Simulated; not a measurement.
# O4, r2SCAN: a self-consistent calculation at fixed positions

Program: an electronic-structure code (development build), plane waves with its own PAW datasets. The cell is a known structure type with other elements put in, then strained and with its atoms displaced. It was generated, and needn't be a real material.

## Input

Lengths are in Å, energies in eV and positions fractional. Keys for the starting density, mixing and convergence are left out.

```yaml
crystal:
  lattice:
    - [-1.133389, 1.156619, 3.593001]
    - [2.443888, 0.019053, 2.44802]
    - [0.032551, 2.386285, -0.013499]
  atoms:
    - { symbol: O, position: [0.040495, 0.040002, 0.97519] }
    - { symbol: O, position: [0.012073, 0.546946, 0.523669] }
    - { symbol: O, position: [0.519818, 0.239365, 0.761352] }
    - { symbol: O, position: [0.529487, 0.680967, 0.235178] }
kpoints:
  mp_grid: { grid: [5, 6, 8], shift: [0.5, 0.5, 0.5] }
magnetization:
  spin_polarized: false
scf:
  occupations: { method: fermi_dirac }
  lower_state_search: "off"
hamiltonian:
  pseudopotentials: { kind: paw }
  xc: r2scan
basis:
  ecutwfc: 500
```

## Result

- Free energy: -2252.3386 eV per cell, -563.0846 eV per atom (its zero depends on the PAW datasets)
- Energy extrapolated to zero smearing: -2252.2848 eV per cell
- Valence electrons: 24
- k-points at the start of the run: 120
- Spin: not polarised

Electrons near each atom are the smooth valence density's integral over a sphere (radii in Å: O 0.95). The spheres may overlap, only waves up to 11 Å⁻¹ are summed, and the values aren't ionic charges.

| Atom | Electrons |
|---|---|
| O 1 | 5.20 |
| O 2 | 5.20 |
| O 3 | 5.21 |
| O 4 | 5.21 |

Long-wave Fourier components of the smooth valence density, as its integral over the cell times exp(-iG·r), in electrons:

| h k l | d, Å | Re | Im |
|---|---|---|---|
| 1 0 0 | 3.356 | -0.02 | -0.09 |
| 1 1 0 | 3.077 | 1.04 | -0.37 |
| 0 1 0 | 3.072 | -1.42 | -0.22 |
| 0 0 1 | 2.267 | 0.53 | 1.00 |
| 1 0 1 | 2.229 | -0.26 | 0.43 |
| 1 1 1 | 1.974 | -0.39 | -2.91 |
| 0 1 -1 | 1.954 | -0.06 | -2.79 |
| 2 1 0 | 1.880 | -1.11 | -0.64 |
| 1 -1 0 | 1.877 | 1.09 | -1.01 |
| 1 2 0 | 1.730 | 7.58 | -1.53 |
| 0 1 1 | 1.718 | 8.50 | -0.05 |
| 1 1 -1 | 1.706 | 8.38 | -1.49 |
| 2 1 1 | 1.686 | 7.94 | -2.69 |
| 2 0 0 | 1.678 | 8.21 | -2.72 |

This state isn't known to be the ground state.
